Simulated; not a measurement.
# Cd4Hf2, HSE06: a self-consistent calculation at fixed positions

Program: an electronic-structure code (development build), plane waves with its own PAW datasets. The cell is a known structure type with other elements put in, at an estimated volume. It was generated, and needn't be a real material.

## Input

Lengths are in Å, energies in eV and positions fractional. Keys for the starting density, mixing and convergence are left out.

```yaml
crystal:
  lattice:
    - [0.0, 4.14465, 4.14465]
    - [4.14465, 0.0, 4.14465]
    - [4.14465, 4.14465, 0.0]
  atoms:
    - { symbol: Cd, position: [0.625, 0.625, 0.625] }
    - { symbol: Cd, position: [0.125, 0.625, 0.625] }
    - { symbol: Cd, position: [0.625, 0.625, 0.125] }
    - { symbol: Cd, position: [0.625, 0.125, 0.625] }
    - { symbol: Hf, position: [0.0, 0.0, 0.0] }
    - { symbol: Hf, position: [0.25, 0.25, 0.25] }
kpoints:
  mp_grid: { grid: [2, 2, 2], shift: [0, 0, 0] }
magnetization:
  spin_polarized: false
scf:
  occupations: { method: fermi_dirac, width: 0.0116 }
hamiltonian:
  pseudopotentials: { kind: paw }
  xc: hse06
basis:
  ecutwfc: 420
```

## Result

The hybrid ran on the mesh above. Its free energy and density were then corrected to a 4×4×4 mesh, by adding the change that a PBE run showed between the two meshes.

- Free energy: -64474.6279 eV per cell, -10745.7713 eV per atom (its zero depends on the PAW datasets)
- Valence electrons: 132
- k-points at the start of the run: 3
- Spin: not polarised

Electrons near each atom are the smooth valence density's integral over a sphere (radii in Å: Cd 1.40, Hf 1.40). The spheres may overlap, only waves up to 11 Å⁻¹ are summed, and the values aren't ionic charges.

| Atom | Electrons |
|---|---|
| Cd 1 | 18.79 |
| Cd 2 | 18.79 |
| Cd 3 | 18.79 |
| Cd 4 | 18.79 |
| Hf 5 | 23.50 |
| Hf 6 | 23.50 |

Long-wave Fourier components of the smooth valence density, as its integral over the cell times exp(-iG·r), in electrons:

| h k l | d, Å | Re | Im |
|---|---|---|---|
| 0 0 1 | 4.786 | -2.19 | 2.19 |
| 0 1 0 | 4.786 | -2.19 | 2.19 |
| 1 0 0 | 4.786 | -2.19 | 2.19 |
| 1 1 1 | 4.786 | -2.19 | -2.19 |
| 0 1 -1 | 2.931 | 33.7 | 0.00 |
| 1 0 -1 | 2.931 | 33.7 | 0.00 |
| 1 1 2 | 2.931 | 33.7 | 0.00 |
| 1 2 1 | 2.931 | 33.7 | 0.00 |
| 1 -1 0 | 2.931 | 33.7 | 0.00 |
| 2 1 1 | 2.931 | 33.7 | 0.00 |
| 0 1 2 | 2.499 | 31.5 | 31.5 |
| 0 2 1 | 2.499 | 31.5 | 31.5 |
| 1 0 2 | 2.499 | 31.5 | 31.5 |
| 1 1 -1 | 2.499 | 31.5 | -31.5 |

This state isn't known to be the ground state.
